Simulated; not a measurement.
# Mn2CaS2, a composed functional: a self-consistent calculation at fixed positions

Program: an electronic-structure code (development build), plane waves with its own PAW datasets. The cell is a known structure type with other elements put in, then strained and with its atoms displaced. It was generated, and needn't be a real material.

## Input

Lengths are in Å, energies in eV and positions fractional. Keys for the starting density, mixing and convergence are left out.

```yaml
crystal:
  lattice:
    - [1.985919, 3.449779, 0.125827]
    - [-2.025003, 3.472345, -0.001198]
    - [0.210301, 0.119127, 6.950767]
  atoms:
    - { symbol: Mn, position: [0.331269, 0.34373, 0.382775] }
    - { symbol: Mn, position: [0.674886, 0.653851, 0.618886] }
    - { symbol: Ca, position: [0.991932, 0.005945, 0.999005] }
    - { symbol: S, position: [0.325942, 0.322282, 0.747678] }
    - { symbol: S, position: [0.690987, 0.661979, 0.248145] }
kpoints:
  mp_grid: { grid: [5, 5, 3], shift: [0.5, 0.5, 0.5] }
magnetization:
  spin_polarized: false
scf:
  occupations: { method: methfessel_paxton, width: 0.2804 }
  lower_state_search: "off"
hamiltonian:
  pseudopotentials: { kind: paw }
  xc: { exchange: rpbe, correlation: lda }
basis:
  ecutwfc: 420
```

## Result

- Free energy: -11548.9128 eV per cell, -2309.7826 eV per atom (its zero depends on the PAW datasets)
- Energy extrapolated to zero smearing: -11548.9104 eV per cell
- Valence electrons: 52
- k-points at the start of the run: 38
- Spin: not polarised

Electrons near each atom are the smooth valence density's integral over a sphere (radii in Å: Mn 1.40, Ca 1.40, S 1.32). The spheres may overlap, only waves up to 11 Å⁻¹ are summed, and the values aren't ionic charges.

| Atom | Electrons |
|---|---|
| Mn 1 | 14.32 |
| Mn 2 | 14.32 |
| Ca 3 | 8.48 |
| S 4 | 5.48 |
| S 5 | 5.47 |

Long-wave Fourier components of the smooth valence density, as its integral over the cell times exp(-iG·r), in electrons:

| h k l | d, Å | Re | Im |
|---|---|---|---|
| 0 0 1 | 6.937 | -11.8 | 0.16 |
| 0 1 0 | 3.486 | -9.67 | -0.49 |
| 0 0 2 | 3.469 | 1.65 | -0.12 |
| 1 1 0 | 3.459 | -8.18 | 0.22 |
| 1 0 0 | 3.447 | -7.05 | 0.68 |
| 1 0 1 | 3.179 | 5.81 | 0.26 |
| 0 1 -1 | 3.161 | 21.8 | -0.18 |
| 1 1 1 | 3.141 | 21.4 | -0.28 |
| 0 1 1 | 3.070 | 7.45 | 0.12 |
| 1 1 -1 | 3.053 | 4.60 | 0.00 |
| 1 0 -1 | 3.003 | 20.5 | 0.31 |
| 1 0 2 | 2.537 | 22.1 | -0.20 |
| 0 1 -2 | 2.504 | -9.62 | -0.49 |
| 1 1 2 | 2.494 | -10.1 | 0.55 |

This state isn't known to be the ground state.
